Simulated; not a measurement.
# Y4F4S4, PBE: a self-consistent calculation at fixed positions

Program: an electronic-structure code (development build), plane waves with its own PAW datasets. The cell is a slab in vacuum. It was generated, and needn't be a real material.

## Input

Lengths are in Å, energies in eV and positions fractional. Keys for the starting density, mixing and convergence are left out.

```yaml
crystal:
  lattice:
    - [4.045624, 0.0, 0.0]
    - [-1.87678, -17.036318, 0.0]
    - [0.0, 0.0, 12.962821]
  atoms:
    - { symbol: "Y", position: [0.348228, 0.973925, 0.191365] }
    - { symbol: "Y", position: [0.082962, 0.479642, 0.029195] }
    - { symbol: F, position: [0.445189, 0.2163, 0.246875] }
    - { symbol: F, position: [0.204035, 0.731107, 0.117071] }
    - { symbol: "Y", position: [0.952908, 0.221351, 0.141769] }
    - { symbol: "Y", position: [0.678267, 0.708091, 0.212333] }
    - { symbol: F, position: [0.653743, 0.747481, 0.028375] }
    - { symbol: F, position: [0.462311, 0.242463, 0.083759] }
    - { symbol: S, position: [0.91901, 0.068112, 0.104285] }
    - { symbol: S, position: [0.646188, 0.557864, 0.139296] }
    - { symbol: S, position: [0.035367, 0.394645, 0.192246] }
    - { symbol: S, position: [0.768137, 0.879044, 0.246705] }
kpoints:
  mp_grid: { grid: [5, 1, 1], shift: [0.0, 0.0, 0.0] }
magnetization:
  spin_polarized: false
scf:
  occupations: { method: fermi_dirac }
  lower_state_search: "off"
hamiltonian:
  pseudopotentials: { kind: paw }
  xc: pbe
basis:
  ecutwfc: 420
```

## Result

- Free energy: -22247.6746 eV per cell, -1853.9729 eV per atom (its zero depends on the PAW datasets)
- Energy extrapolated to zero smearing: -22247.6110 eV per cell
- Valence electrons: 96
- k-points at the start of the run: 3
- Spin: not polarised

Electrons near each atom are the smooth valence density's integral over a sphere (radii in Å: Y 1.40, F 0.96, S 1.32). The spheres may overlap, only waves up to 11 Å⁻¹ are summed, and the values aren't ionic charges.

| Atom | Electrons |
|---|---|
| Y 1 | 8.70 |
| Y 2 | 8.80 |
| F 3 | 6.67 |
| F 4 | 6.60 |
| Y 5 | 8.73 |
| Y 6 | 8.66 |
| F 7 | 6.57 |
| F 8 | 6.74 |
| S 9 | 5.33 |
| S 10 | 5.25 |
| S 11 | 5.14 |
| S 12 | 5.33 |

Long-wave Fourier components of the smooth valence density, as its integral over the cell times exp(-iG·r), in electrons:

| h k l | d, Å | Re | Im |
|---|---|---|---|
| 0 1 0 | 17.036 | -0.48 | 0.39 |
| 0 0 1 | 12.963 | 51.7 | -65.3 |
| 0 1 1 | 10.316 | -7.74 | -6.14 |
| 0 1 -1 | 10.316 | -5.85 | 5.93 |
| 0 2 0 | 8.518 | -16.4 | -4.73 |
| 0 2 1 | 7.119 | -10.2 | 7.40 |
| 0 2 -1 | 7.119 | -4.77 | -18.5 |
| 0 0 2 | 6.481 | -12.9 | -51.1 |
| 0 1 2 | 6.058 | -15.8 | 1.22 |
| 0 1 -2 | 6.058 | -9.44 | 0.40 |
| 0 3 0 | 5.679 | -3.43 | -0.12 |
| 0 3 1 | 5.202 | 1.85 | -8.89 |
| 0 3 -1 | 5.202 | -10.5 | -4.51 |
| 0 2 2 | 5.158 | -3.75 | 7.19 |

This state isn't known to be the ground state.
